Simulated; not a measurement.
# Cs2YCl6Na, PBE: a self-consistent calculation at fixed positions

Program: an electronic-structure code (development build), plane waves with its own PAW datasets. The cell is a slab in vacuum. It was generated, and needn't be a real material.

## Input

Lengths are in Å, energies in eV and positions fractional. Keys for the starting density, mixing and convergence are left out.

```yaml
crystal:
  lattice:
    - [7.561454, 0.0, 0.0]
    - [3.761565, -6.593126, 0.0]
    - [0.0, 0.0, 21.75553834]
  atoms:
    - { symbol: Cs, position: [0.539688, 0.587968, 0.60929489] }
    - { symbol: Cs, position: [0.883393, 0.864549, 0.4556491] }
    - { symbol: "Y", position: [0.175996, 0.257311, 0.54055865] }
    - { symbol: Cl, position: [0.88242, 0.354454, 0.45889074] }
    - { symbol: Cl, position: [0.022436, 0.582928, 0.5981133] }
    - { symbol: Cl, position: [0.489738, 0.106478, 0.6017149] }
    - { symbol: Cl, position: [0.39868, 0.896222, 0.4531429] }
    - { symbol: Cl, position: [0.044791, 0.074072, 0.60888516] }
    - { symbol: Cl, position: [0.378078, 0.394973, 0.46720423] }
    - { symbol: Na, position: [0.525206, 0.56474, 0.39070511] }
kpoints:
  mp_grid: { grid: [3, 3, 1], shift: [0.0, 0.0, 0.0] }
magnetization:
  spin_polarized: false
scf:
  occupations: { method: fermi_dirac, width: 0.0343 }
  lower_state_search: "off"
hamiltonian:
  pseudopotentials: { kind: paw }
  xc: pbe
efield:
  axis: 3
  dipole_correction: true
  amplitude: 0.034
basis:
  ecutwfc: 420
```

## Result

- Free energy: -23173.2794 eV per cell, -2317.3279 eV per atom (its zero depends on the PAW datasets)
- Energy extrapolated to zero smearing: -23173.2794 eV per cell
- Valence electrons: 80
- k-points at the start of the run: 5
- Spin: not polarised

Electrons near each atom are the smooth valence density's integral over a sphere (radii in Å: Cs 1.40, Y 1.40, Cl 1.28, Na 1.40). The spheres may overlap, only waves up to 11 Å⁻¹ are summed, and the values aren't ionic charges.

| Atom | Electrons |
|---|---|
| Cs 1 | 6.67 |
| Cs 2 | 6.67 |
| Y 3 | 8.92 |
| Cl 4 | 6.24 |
| Cl 5 | 6.25 |
| Cl 6 | 6.26 |
| Cl 7 | 6.21 |
| Cl 8 | 6.23 |
| Cl 9 | 6.23 |
| Na 10 | 8.23 |

Long-wave Fourier components of the smooth valence density, as its integral over the cell times exp(-iG·r), in electrons:

| h k l | d, Å | Re | Im |
|---|---|---|---|
| 0 0 1 | 21.756 | -69.3 | 7.70 |
| 0 0 2 | 10.878 | 42.4 | -9.80 |
| 0 0 3 | 7.252 | -11.3 | 4.55 |
| 0 1 0 | 6.593 | -7.69 | -5.63 |
| 1 0 0 | 6.568 | -4.45 | -7.38 |
| 1 1 0 | 6.551 | -2.56 | -8.93 |
| 0 1 1 | 6.310 | 10.8 | 9.61 |
| 0 1 -1 | 6.310 | 1.45 | 2.45 |
| 1 0 1 | 6.287 | 6.51 | 12.5 |
| 1 0 -1 | 6.287 | -1.15 | 1.74 |
| 1 1 1 | 6.273 | 3.11 | 1.00 |
| 1 1 -1 | 6.273 | 4.50 | 13.1 |
| 0 1 2 | 5.638 | -10.2 | -12.3 |
| 0 1 -2 | 5.638 | 5.68 | -1.60 |

This state isn't known to be the ground state.
